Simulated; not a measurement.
# Rb2FeF6Na, a composed functional: a self-consistent calculation at fixed positions

Program: an electronic-structure code (development build), plane waves with its own PAW datasets. The cell is a known structure type with other elements put in, then strained and with its atoms displaced. It was generated, and needn't be a real material.

## Input

Lengths are in Å, energies in eV and positions fractional. Keys for the starting density, mixing and convergence are left out.

```yaml
crystal:
  lattice:
    - [-0.113272, 4.158685, 4.34145]
    - [4.205098, -0.070525, 4.298703]
    - [4.146791, 4.057631, -0.012218]
  atoms:
    - { symbol: Rb, position: [0.234508, 0.248965, 0.298662] }
    - { symbol: Rb, position: [0.743954, 0.739658, 0.747339] }
    - { symbol: Fe, position: [0.002302, 0.997929, 0.013555] }
    - { symbol: F, position: [0.793949, 0.203221, 0.252617] }
    - { symbol: F, position: [0.237315, 0.747046, 0.255332] }
    - { symbol: F, position: [0.194409, 0.807838, 0.79333] }
    - { symbol: F, position: [0.760752, 0.284493, 0.755255] }
    - { symbol: F, position: [0.213692, 0.217052, 0.782033] }
    - { symbol: F, position: [0.806689, 0.764342, 0.23067] }
    - { symbol: Na, position: [0.520552, 0.515127, 0.478052] }
kpoints:
  mp_grid: { grid: [4, 4, 4], shift: [0.5, 0.0, 0.5] }
magnetization:
  spin_polarized: false
scf:
  occupations: { method: fermi_dirac }
  lower_state_search: "off"
hamiltonian:
  pseudopotentials: { kind: paw }
  xc: { exchange: slater, correlation: none }
basis:
  ecutwfc: 420
```

## Result

- Free energy: -16624.9130 eV per cell, -1662.4913 eV per atom (its zero depends on the PAW datasets)
- Energy extrapolated to zero smearing: -16624.7823 eV per cell
- Valence electrons: 85
- k-points at the start of the run: 32
- Spin: not polarised

Electrons near each atom are the smooth valence density's integral over a sphere (radii in Å: Rb 1.40, Fe 1.40, F 0.96, Na 1.40). The spheres may overlap, only waves up to 11 Å⁻¹ are summed, and the values aren't ionic charges.

| Atom | Electrons |
|---|---|
| Rb 1 | 7.45 |
| Rb 2 | 7.45 |
| Fe 3 | 16.98 |
| F 4 | 6.66 |
| F 5 | 6.64 |
| F 6 | 6.71 |
| F 7 | 6.62 |
| F 8 | 6.66 |
| F 9 | 6.67 |
| Na 10 | 8.48 |

Long-wave Fourier components of the smooth valence density, as its integral over the cell times exp(-iG·r), in electrons:

| h k l | d, Å | Re | Im |
|---|---|---|---|
| 1 0 0 | 4.987 | 15.0 | 0.78 |
| 0 1 0 | 4.922 | 10.1 | 0.95 |
| 0 0 1 | 4.827 | 7.54 | -2.24 |
| 1 1 1 | 4.809 | 15.6 | -1.34 |
| 1 1 0 | 4.326 | 22.1 | -3.97 |
| 0 1 1 | 4.230 | 22.8 | 1.21 |
| 1 0 1 | 4.141 | 20.8 | -2.61 |
| 1 0 -1 | 3.043 | 17.1 | -0.36 |
| 1 -1 0 | 3.021 | 17.3 | -3.39 |
| 1 2 1 | 3.005 | 16.5 | -2.82 |
| 2 1 1 | 3.002 | 16.9 | -1.20 |
| 0 1 -1 | 2.981 | 15.0 | 1.89 |
| 1 1 2 | 2.900 | 15.1 | 0.77 |
| 2 1 0 | 2.617 | 3.08 | 2.33 |

This state isn't known to be the ground state.
